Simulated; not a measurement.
# Se8Mo6Sr, r2SCAN: a self-consistent calculation at fixed positions

Program: an electronic-structure code (development build), plane waves with its own PAW datasets. The cell is a slab in vacuum. It was generated, and needn't be a real material.

## Input

Lengths are in Å, energies in eV and positions fractional. Keys for the starting density, mixing and convergence are left out.

```yaml
crystal:
  lattice:
    - [6.83806, 0.0, 0.0]
    - [0.077161, 6.727171, 0.0]
    - [0.0, 0.0, 22.58946552]
  atoms:
    - { symbol: Se, position: [0.403388, 0.130948, 0.59451753] }
    - { symbol: Se, position: [0.762941, 0.389582, 0.40809737] }
    - { symbol: Se, position: [0.158408, 0.75921, 0.49001089] }
    - { symbol: Se, position: [0.624322, 0.885756, 0.45112734] }
    - { symbol: Se, position: [0.284627, 0.63501, 0.62371841] }
    - { symbol: Se, position: [0.876935, 0.268993, 0.55238386] }
    - { symbol: Se, position: [0.289159, 0.244692, 0.44937733] }
    - { symbol: Se, position: [0.793477, 0.800301, 0.59270888] }
    - { symbol: Mo, position: [0.243073, 0.441769, 0.53999554] }
    - { symbol: Mo, position: [0.58405, 0.261776, 0.49508991] }
    - { symbol: Mo, position: [0.428576, 0.551627, 0.44390321] }
    - { symbol: Mo, position: [0.774381, 0.598214, 0.50746775] }
    - { symbol: Mo, position: [0.468049, 0.775865, 0.5452058] }
    - { symbol: Mo, position: [0.583829, 0.443939, 0.59948696] }
    - { symbol: Sr, position: [0.026932, 0.029233, 0.37628159] }
kpoints:
  mp_grid: { grid: [3, 3, 1], shift: [0.0, 0.0, 0.0] }
magnetization:
  spin_polarized: false
scf:
  occupations: { method: fermi_dirac }
  lower_state_search: "off"
hamiltonian:
  pseudopotentials: { kind: paw }
  xc: r2scan
efield:
  axis: 3
  dipole_correction: true
basis:
  ecutwfc: 500
```

## Result

- Free energy: -77191.9093 eV per cell, -5146.1273 eV per atom (its zero depends on the PAW datasets)
- Energy extrapolated to zero smearing: -77191.7937 eV per cell
- Valence electrons: 222
- k-points at the start of the run: 5
- Spin: not polarised

Electrons near each atom are the smooth valence density's integral over a sphere (radii in Å: Se 1.40, Mo 1.40, Sr 1.40). The spheres may overlap, only waves up to 11 Å⁻¹ are summed, and the values aren't ionic charges.

| Atom | Electrons |
|---|---|
| Se 1 | 15.19 |
| Se 2 | 15.22 |
| Se 3 | 15.35 |
| Se 4 | 15.31 |
| Se 5 | 15.47 |
| Se 6 | 15.33 |
| Se 7 | 15.72 |
| Se 8 | 15.21 |
| Mo 9 | 13.05 |
| Mo 10 | 13.26 |
| Mo 11 | 13.10 |
| Mo 12 | 13.06 |
| Mo 13 | 13.17 |
| Mo 14 | 12.93 |
| Sr 15 | 7.97 |

Long-wave Fourier components of the smooth valence density, as its integral over the cell times exp(-iG·r), in electrons:

| h k l | d, Å | Re | Im |
|---|---|---|---|
| 0 0 1 | 22.590 | -198 | 18.6 |
| 0 0 2 | 11.295 | 135 | -28.1 |
| 0 0 3 | 7.530 | -61.3 | 24.2 |
| 1 0 0 | 6.838 | -39.7 | 3.26 |
| 0 1 0 | 6.727 | -31.6 | 0.61 |
| 1 0 1 | 6.544 | 42.9 | -14.5 |
| 1 0 -1 | 6.544 | 29.5 | 6.93 |
| 0 1 1 | 6.447 | 17.7 | -7.40 |
| 0 1 -1 | 6.447 | 39.4 | 7.05 |
| 1 0 2 | 5.849 | -34.5 | 17.7 |
| 1 0 -2 | 5.849 | -18.4 | -9.43 |
| 0 1 2 | 5.780 | -5.42 | 9.22 |
| 0 1 -2 | 5.780 | -36.0 | -9.77 |
| 0 0 4 | 5.647 | 1.52 | -9.40 |

This state isn't known to be the ground state.
